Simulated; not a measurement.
# O8WCo2, PBE: a self-consistent calculation at fixed positions

Program: an electronic-structure code (development build), plane waves with its own PAW datasets. The cell is a crystal's, with a point defect. It was generated, and needn't be a real material.

## Input

Lengths are in Å, energies in eV and positions fractional. Keys for the starting density, mixing and convergence are left out.

```yaml
crystal:
  lattice:
    - [4.580154, 0.011516, -0.164839]
    - [0.014026, 5.778278, -0.172903]
    - [-0.174782, -0.150533, 4.963905]
  atoms:
    - { symbol: O, position: [0.258488, 0.377878, 0.42306] }
    - { symbol: O, position: [0.733526, 0.383773, 0.088332] }
    - { symbol: O, position: [0.731632, 0.618627, 0.604484] }
    - { symbol: O, position: [0.255201, 0.580102, 0.885793] }
    - { symbol: W, position: [0.993404, 0.183199, 0.236132] }
    - { symbol: O, position: [0.228691, 0.12141, 0.928457] }
    - { symbol: O, position: [0.787466, 0.10821, 0.552871] }
    - { symbol: O, position: [0.785903, 0.917016, 0.070937] }
    - { symbol: O, position: [0.200116, 0.884368, 0.40843] }
    - { symbol: Co, position: [0.531685, 0.653458, 0.244023] }
    - { symbol: Co, position: [0.491482, 0.323976, 0.766788] }
kpoints:
  mp_grid: { grid: [4, 3, 4], shift: [0.5, 0.0, 0.0] }
magnetization:
  spin_polarized: false
scf:
  occupations: { method: fermi_dirac }
  lower_state_search: "off"
hamiltonian:
  pseudopotentials: { kind: paw }
  xc: pbe
basis:
  ecutwfc: 420
```

## Result

- Free energy: -25162.5114 eV per cell, -2287.5010 eV per atom (its zero depends on the PAW datasets)
- Energy extrapolated to zero smearing: -25162.2702 eV per cell
- Valence electrons: 96
- k-points at the start of the run: 24
- Spin: not polarised

Electrons near each atom are the smooth valence density's integral over a sphere (radii in Å: O 0.95, W 1.40, Co 1.39). The spheres may overlap, only waves up to 11 Å⁻¹ are summed, and the values aren't ionic charges.

| Atom | Electrons |
|---|---|
| O 1 | 5.70 |
| O 2 | 5.80 |
| O 3 | 5.30 |
| O 4 | 5.35 |
| W 5 | 13.52 |
| O 6 | 5.56 |
| O 7 | 5.51 |
| O 8 | 5.50 |
| O 9 | 5.36 |
| Co 10 | 16.43 |
| Co 11 | 17.01 |

Long-wave Fourier components of the smooth valence density, as its integral over the cell times exp(-iG·r), in electrons:

| h k l | d, Å | Re | Im |
|---|---|---|---|
| 0 1 0 | 5.770 | -10.7 | -13.2 |
| 0 0 1 | 4.948 | 2.69 | -10.0 |
| 1 0 0 | 4.572 | -15.5 | 2.44 |
| 0 1 -1 | 3.873 | -14.3 | 1.53 |
| 0 1 1 | 3.650 | 13.0 | -7.02 |
| 1 1 0 | 3.586 | 18.1 | -5.64 |
| 1 -1 0 | 3.580 | 24.5 | 6.46 |
| 1 0 -1 | 3.483 | -6.09 | 9.30 |
| 1 0 1 | 3.245 | 2.38 | -8.09 |
| 1 1 -1 | 3.041 | 28.3 | 5.37 |
| 1 -1 -1 | 2.926 | -22.1 | 3.44 |
| 0 2 0 | 2.885 | -9.12 | -6.44 |
| 1 -1 1 | 2.876 | 24.1 | -4.94 |
| 1 1 1 | 2.784 | -26.6 | -4.52 |

This state isn't known to be the ground state.
